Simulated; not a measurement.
# Sm2Pb4, a composed functional: a self-consistent calculation at fixed positions

Program: an electronic-structure code (development build), plane waves with its own PAW datasets. The cell is a known structure type with other elements put in, at an estimated volume. It was generated, and needn't be a real material.

## Input

Lengths are in Å, energies in eV and positions fractional. Keys for the starting density, mixing and convergence are left out.

```yaml
crystal:
  lattice:
    - [-2.68516525, 4.30558393, 4.47724098]
    - [5.37032949, 0.0, 0.0]
    - [2.68516525, 4.30558393, -4.47724098]
  atoms:
    - { symbol: Sm, position: [0.782, 0.532, 0.718] }
    - { symbol: Sm, position: [0.218, 0.468, 0.282] }
    - { symbol: Pb, position: [0.22, 0.166, 0.888] }
    - { symbol: Pb, position: [0.612, 0.166, 0.28] }
    - { symbol: Pb, position: [0.78, 0.834, 0.112] }
    - { symbol: Pb, position: [0.388, 0.834, 0.72] }
kpoints:
  mp_grid: { grid: [3, 4, 3], shift: [0.5, 0.0, 0.5] }
magnetization:
  spin_polarized: false
scf:
  occupations: { method: fermi_dirac }
  lower_state_search: "off"
hamiltonian:
  pseudopotentials: { kind: paw }
  xc: { exchange: { slater: 0.27, rpbe: 0.73 }, correlation: pbe }
basis:
  ecutwfc: 420
```

## Result

- Free energy: -63589.1634 eV per cell, -10598.1939 eV per atom (its zero depends on the PAW datasets)
- Energy extrapolated to zero smearing: -63588.2251 eV per cell
- Valence electrons: 88
- k-points at the start of the run: 14
- Spin: not polarised

Electrons near each atom are the smooth valence density's integral over a sphere (radii in Å: Sm 1.40, Pb 1.40). The spheres may overlap, only waves up to 11 Å⁻¹ are summed, and the values aren't ionic charges.

| Atom | Electrons |
|---|---|
| Sm 1 | 13.58 |
| Sm 2 | 13.58 |
| Pb 3 | 12.06 |
| Pb 4 | 12.06 |
| Pb 5 | 12.06 |
| Pb 6 | 12.06 |

Long-wave Fourier components of the smooth valence density, as its integral over the cell times exp(-iG·r), in electrons:

| h k l | d, Å | Re | Im |
|---|---|---|---|
| 0 0 1 | 6.207 | 8.28 | 0.00 |
| 1 0 0 | 6.207 | -8.28 | 0.00 |
| 0 1 0 | 4.606 | -1.99 | 0.00 |
| 1 -1 -1 | 4.606 | -1.98 | 0.00 |
| 1 0 -1 | 4.477 | 1.08 | 0.00 |
| 1 0 1 | 4.306 | 8.63 | 0.00 |
| 1 -1 -2 | 3.194 | 16.3 | 0.00 |
| 2 -1 -1 | 3.194 | -16.3 | 0.00 |
| 0 1 -1 | 3.194 | 16.3 | 0.00 |
| 1 1 0 | 3.194 | -16.3 | 0.00 |
| 0 1 2 | 3.145 | 30.0 | 0.00 |
| 1 -1 1 | 3.145 | 30.0 | 0.00 |
| 2 -1 0 | 3.145 | 30.0 | 0.00 |
| 1 1 1 | 3.145 | 30.0 | 0.00 |

This state isn't known to be the ground state.
